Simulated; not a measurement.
# HGeSrB, PBE: a self-consistent calculation at fixed positions

Program: an electronic-structure code (development build), plane waves with its own PAW datasets. The cell is a known structure type with other elements put in, then strained and with its atoms displaced. It was generated, and needn't be a real material.

## Input

Lengths are in Å, energies in eV and positions fractional. Keys for the starting density, mixing and convergence are left out.

```yaml
crystal:
  lattice:
    - [2.017899, 3.509297, -0.008854]
    - [-2.025334, 3.513589, -0.007043]
    - [-0.002139, -0.010842, 4.785056]
  atoms:
    - { symbol: H, position: [0.666621, 0.67697, 0.915842] }
    - { symbol: Ge, position: [0.330897, 0.331457, 0.434638] }
    - { symbol: Sr, position: [0.997592, 0.993687, 0.006142] }
    - { symbol: B, position: [0.659833, 0.664392, 0.562454] }
kpoints:
  mp_grid: { grid: [5, 5, 4], shift: [0.0, 0.0, 0.5] }
magnetization:
  spin_polarized: false
scf:
  occupations: { method: fermi_dirac, width: 0.0727 }
  lower_state_search: "off"
hamiltonian:
  pseudopotentials: { kind: paw }
  xc: pbe
basis:
  ecutwfc: 420
```

## Result

- Free energy: -8011.0330 eV per cell, -2002.7583 eV per atom (its zero depends on the PAW datasets)
- Energy extrapolated to zero smearing: -8011.0329 eV per cell
- Valence electrons: 28
- k-points at the start of the run: 50
- Spin: not polarised

Electrons near each atom are the smooth valence density's integral over a sphere (radii in Å: H 0.66, Ge 1.40, Sr 1.40, B 1.15). The spheres may overlap, only waves up to 11 Å⁻¹ are summed, and the values aren't ionic charges.

| Atom | Electrons |
|---|---|
| H 1 | 0.64 |
| Ge 2 | 12.89 |
| Sr 3 | 8.10 |
| B 4 | 2.37 |

Long-wave Fourier components of the smooth valence density, as its integral over the cell times exp(-iG·r), in electrons:

| h k l | d, Å | Re | Im |
|---|---|---|---|
| 0 0 1 | 4.785 | -5.13 | -3.75 |
| 1 1 0 | 3.511 | -1.27 | 7.18 |
| 0 1 0 | 3.507 | -0.93 | -6.87 |
| 1 0 0 | 3.501 | -0.98 | -7.07 |
| 1 1 -1 | 2.837 | 5.02 | -8.00 |
| 0 1 -1 | 2.831 | 12.8 | 5.88 |
| 1 0 -1 | 2.829 | 12.7 | 5.83 |
| 0 1 1 | 2.827 | 4.79 | 8.52 |
| 1 1 1 | 2.825 | 12.8 | -5.10 |
| 1 0 1 | 2.821 | 4.75 | 8.38 |
| 0 0 2 | 2.393 | 9.81 | 5.74 |
| 1 2 0 | 2.028 | 10.5 | 0.48 |
| 2 1 0 | 2.024 | 10.5 | 0.48 |
| 1 -1 0 | 2.022 | 10.5 | 0.01 |

This state isn't known to be the ground state.
